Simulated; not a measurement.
# Ir3BTb, PBE: a self-consistent calculation at fixed positions

Program: an electronic-structure code (development build), plane waves with its own PAW datasets. The cell is a known structure type with other elements put in, then strained and with its atoms displaced. It was generated, and needn't be a real material.

## Input

Lengths are in Å, energies in eV and positions fractional. Keys for the starting density, mixing and convergence are left out.

```yaml
crystal:
  lattice:
    - [4.169556, 0.039699, -0.008655]
    - [0.039699, 4.205479, 0.055007]
    - [-0.008655, 0.055007, 4.128814]
  atoms:
    - { symbol: Ir, position: [0.995783, 0.502383, 0.485666] }
    - { symbol: Ir, position: [0.48808, 0.999562, 0.49035] }
    - { symbol: Ir, position: [0.482489, 0.518281, 0.979056] }
    - { symbol: B, position: [0.496207, 0.510966, 0.514283] }
    - { symbol: Tb, position: [0.99343, 0.005226, 0.990768] }
kpoints:
  mp_grid: { grid: [4, 4, 4], shift: [0.0, 0.0, 0.5] }
magnetization:
  spin_polarized: false
scf:
  occupations: { method: fermi_dirac }
  lower_state_search: "off"
hamiltonian:
  pseudopotentials: { kind: paw }
  xc: pbe
basis:
  ecutwfc: 420
```

## Result

- Free energy: -45902.6290 eV per cell, -9180.5258 eV per atom (its zero depends on the PAW datasets)
- Energy extrapolated to zero smearing: -45902.1704 eV per cell
- Valence electrons: 73
- k-points at the start of the run: 32
- Spin: not polarised

Electrons near each atom are the smooth valence density's integral over a sphere (radii in Å: Ir 1.40, B 1.15, Tb 1.40). The spheres may overlap, only waves up to 11 Å⁻¹ are summed, and the values aren't ionic charges.

| Atom | Electrons |
|---|---|
| Ir 1 | 16.20 |
| Ir 2 | 16.18 |
| Ir 3 | 16.27 |
| B 4 | 3.89 |
| Tb 5 | 17.11 |

Long-wave Fourier components of the smooth valence density, as its integral over the cell times exp(-iG·r), in electrons:

| h k l | d, Å | Re | Im |
|---|---|---|---|
| 0 1 0 | 4.204 | -0.28 | 1.37 |
| 1 0 0 | 4.169 | -0.25 | -1.47 |
| 0 0 1 | 4.128 | -0.38 | 0.79 |
| 1 1 0 | 2.989 | 3.05 | -0.91 |
| 0 1 1 | 2.985 | 2.99 | -0.02 |
| 1 0 -1 | 2.940 | 3.01 | 0.96 |
| 1 -1 0 | 2.932 | 2.74 | 2.04 |
| 1 0 1 | 2.927 | 3.19 | -1.15 |
| 0 1 -1 | 2.907 | 3.18 | 0.94 |
| 1 1 1 | 2.439 | 31.8 | 3.67 |
| 1 -1 -1 | 2.415 | 31.6 | 0.36 |
| 1 1 -1 | 2.403 | 31.3 | -2.04 |
| 1 -1 1 | 2.366 | 30.1 | 5.82 |
| 0 2 0 | 2.102 | 27.2 | -2.18 |

This state isn't known to be the ground state.
